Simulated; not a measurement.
# CrK3O8, PBE +U: a self-consistent calculation at fixed positions

Program: an electronic-structure code (development build), plane waves with its own PAW datasets. The cell matches entry 4320923 of the Crystallography Open Database, at 0.973 times its volume per atom.

## Input

Lengths are in Å, energies in eV and positions fractional. Keys for the starting density, mixing and convergence are left out.

```yaml
crystal:
  lattice:
    - [-3.31685279, 3.31685279, 3.75269141]
    - [3.31685279, -3.31685279, 3.75269141]
    - [3.31685279, 3.31685279, -3.75269141]
  atoms:
    - { symbol: Cr, position: [0.0, 0.0, 0.0] }
    - { symbol: K, position: [0.5, 0.5, 0.0] }
    - { symbol: K, position: [0.75, 0.25, 0.5] }
    - { symbol: K, position: [0.25, 0.75, 0.5] }
    - { symbol: O, position: [0.31733, 0.31733, 0.26966] }
    - { symbol: O, position: [0.68267, 0.95233, 0.0] }
    - { symbol: O, position: [0.04767, 0.04767, 0.73034] }
    - { symbol: O, position: [0.95233, 0.68267, 0.0] }
    - { symbol: O, position: [0.21971, 0.21971, 0.41322] }
    - { symbol: O, position: [0.78029, 0.19351, 0.0] }
    - { symbol: O, position: [0.80649, 0.80649, 0.58678] }
    - { symbol: O, position: [0.19351, 0.78029, 0.0] }
kpoints:
  mp_grid: { grid: [4, 4, 4], shift: [0.5, 0.5, 0.5] }
magnetization:
  spin_polarized: true
scf:
  occupations: { method: fermi_dirac }
hamiltonian:
  pseudopotentials: { kind: paw }
  xc: pbe
  hubbard:
    projectors: all-electron-ortho-atomic
    sites: [{ species: Cr, l: d, u_eff: 1.28 }]
basis:
  ecutwfc: 420
```

## Result

- Free energy: -12523.2640 eV per cell, -1043.6053 eV per atom (its zero depends on the PAW datasets)
- Energy extrapolated to zero smearing: -12523.2640 eV per cell
- Valence electrons: 89
- k-points at the start of the run: 11
- Spin: collinear
- Total spin moment of the cell: about 1.0 μB

Electrons near each atom are the smooth valence density's integral over a sphere (radii in Å: Cr 1.40, K 1.40, O 0.95). The spheres may overlap, only waves up to 11 Å⁻¹ are summed, and the values aren't ionic charges. The spin moments are the program's own, from other spheres that don't overlap.

| Atom | Electrons | Spin moment, μB |
|---|---|---|
| Cr 1 | 15.44 | 0.97 |
| K 2 | 7.87 | 0.00 |
| K 3 | 7.88 | 0.00 |
| K 4 | 7.88 | 0.00 |
| O 5 | 5.74 | -0.02 |
| O 6 | 5.74 | -0.02 |
| O 7 | 5.74 | -0.02 |
| O 8 | 5.74 | -0.02 |
| O 9 | 5.70 | -0.01 |
| O 10 | 5.70 | -0.01 |
| O 11 | 5.70 | -0.01 |
| O 12 | 5.70 | -0.01 |

Eigenvalues of the Hubbard occupation matrices (spin up; spin down):

- Cr 1 3d: 0.35 0.47 0.47 0.49 0.98; 0.15 0.32 0.38 0.38 0.40

Long-wave Fourier components of the smooth valence density, as its integral over the cell times exp(-iG·r), in electrons:

| h k l | d, Å | Re | Im |
|---|---|---|---|
| 0 1 0 | 4.971 | 16.3 | 0.00 |
| 0 1 -1 | 4.971 | 16.3 | 0.00 |
| 1 0 0 | 4.971 | 16.3 | 0.00 |
| 1 0 -1 | 4.971 | 16.3 | 0.00 |
| 1 -1 0 | 4.691 | 15.4 | 0.00 |
| 0 0 1 | 4.691 | 15.4 | 0.00 |
| 1 1 -1 | 3.753 | 10.8 | 0.00 |
| 1 -1 -1 | 3.317 | 8.19 | 0.00 |
| 1 -1 1 | 3.317 | 8.19 | 0.00 |
| 0 2 -1 | 2.930 | 20.1 | -9.53 |
| 1 1 0 | 2.930 | 20.1 | 9.53 |
| 1 1 -2 | 2.930 | 20.1 | 9.53 |
| 2 0 -1 | 2.930 | 20.1 | -9.53 |
| 1 -2 0 | 2.759 | -0.25 | 11.8 |

This state isn't known to be the ground state.
